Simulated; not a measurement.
# O12Ba4Mn4, PBE +U: a self-consistent calculation at fixed positions

Program: an electronic-structure code (development build), plane waves with its own PAW datasets. The cell matches entry 4002228 of the Crystallography Open Database, at 0.992 times its volume per atom.

## Input

Lengths are in Å, energies in eV and positions fractional. Keys for the starting density, mixing and convergence are left out.

```yaml
crystal:
  lattice:
    - [5.68465439, 0.0, 4.80259584]
    - [-2.84232719, 4.92305972, 0.0]
    - [5.68465439, 0.0, -4.80259584]
  atoms:
    - { symbol: O, position: [0.19975, 0.299, 0.94975] }
    - { symbol: O, position: [0.69975, 0.299, 0.44975] }
    - { symbol: O, position: [0.30025, 0.1495, 0.55025] }
    - { symbol: O, position: [0.80025, 0.1495, 0.05025] }
    - { symbol: O, position: [0.4755, 0.8505, 0.2255] }
    - { symbol: O, position: [0.9755, 0.8505, 0.7255] }
    - { symbol: O, position: [0.30025, 0.701, 0.55025] }
    - { symbol: O, position: [0.80025, 0.701, 0.05025] }
    - { symbol: O, position: [0.19975, 0.8505, 0.94975] }
    - { symbol: O, position: [0.69975, 0.8505, 0.44975] }
    - { symbol: O, position: [0.0245, 0.1495, 0.2745] }
    - { symbol: O, position: [0.5245, 0.1495, 0.7745] }
    - { symbol: Ba, position: [0.04165, 0.6667, 0.29165] }
    - { symbol: Ba, position: [0.54165, 0.6667, 0.79165] }
    - { symbol: Ba, position: [0.4583, 0.3333, 0.2083] }
    - { symbol: Ba, position: [0.9583, 0.3333, 0.7083] }
    - { symbol: Mn, position: [0.0, 0.0, 0.0], spin: 4.5 }
    - { symbol: Mn, position: [0.5, 0.0, 0.5], spin: 4.5 }
    - { symbol: Mn, position: [0.25, 0.0, 0.75], spin: -4.5 }
    - { symbol: Mn, position: [0.75, 0.0, 0.25], spin: -4.5 }
kpoints:
  mp_grid: { grid: [3, 4, 3], shift: [0.0, 0.5, 0.0] }
magnetization:
  spin_polarized: true
scf:
  occupations: { method: fermi_dirac }
hamiltonian:
  pseudopotentials: { kind: paw }
  xc: pbe
  hubbard:
    projectors: all-electron-ortho-atomic
    sites: [{ species: Mn, l: d, u: 3.26, j: 0.92 }]
basis:
  ecutwfc: 420
```

## Result

- Free energy: -46213.4052 eV per cell, -2310.6703 eV per atom (its zero depends on the PAW datasets)
- Energy extrapolated to zero smearing: -46213.4052 eV per cell
- Valence electrons: 172
- k-points at the start of the run: 18
- Spin: collinear
- Total spin moment of the cell: about 0.0 μB

Electrons near each atom are the smooth valence density's integral over a sphere (radii in Å: O 0.95, Ba 1.40, Mn 1.40). The spheres may overlap, only waves up to 11 Å⁻¹ are summed, and the values aren't ionic charges. The spin moments are the program's own, from other spheres that don't overlap.

| Atom | Electrons | Spin moment, μB |
|---|---|---|
| O 1 | 5.70 | 0.00 |
| O 2 | 5.70 | 0.00 |
| O 3 | 5.70 | 0.00 |
| O 4 | 5.70 | 0.00 |
| O 5 | 5.70 | 0.00 |
| O 6 | 5.70 | 0.00 |
| O 7 | 5.70 | 0.00 |
| O 8 | 5.70 | 0.00 |
| O 9 | 5.70 | 0.00 |
| O 10 | 5.70 | 0.00 |
| O 11 | 5.70 | 0.00 |
| O 12 | 5.70 | 0.00 |
| Ba 13 | 7.36 | 0.00 |
| Ba 14 | 7.36 | 0.00 |
| Ba 15 | 7.36 | 0.00 |
| Ba 16 | 7.36 | 0.00 |
| Mn 17 | 16.15 | 2.32 |
| Mn 18 | 16.15 | 2.32 |
| Mn 19 | 16.15 | -2.32 |
| Mn 20 | 16.15 | -2.32 |

Long-wave Fourier components of the smooth valence density, as its integral over the cell times exp(-iG·r), in electrons:

| h k l | d, Å | Re | Im |
|---|---|---|---|
| 0 1 0 | 4.923 | 57.0 | 0.00 |
| 1 0 1 | 4.923 | 57.0 | 0.00 |
| 1 -1 1 | 4.923 | 57.0 | 0.00 |
| 1 1 -1 | 3.438 | -2.00 | 0.00 |
| 1 -1 -1 | 3.438 | 2.00 | 0.00 |
| 0 0 2 | 3.438 | -1.99 | 0.00 |
| 2 0 0 | 3.438 | 1.99 | 0.00 |
| 0 1 -2 | 3.438 | 1.99 | 0.00 |
| 2 -1 0 | 3.438 | -1.99 | 0.00 |
| 1 1 1 | 2.842 | 36.1 | 0.00 |
| 1 -2 1 | 2.842 | 36.1 | 0.00 |
| 2 -1 2 | 2.842 | 36.1 | 0.01 |
| 0 2 0 | 2.462 | 9.40 | 0.00 |
| 2 0 2 | 2.462 | 9.41 | 0.00 |

This state isn't known to be the ground state.
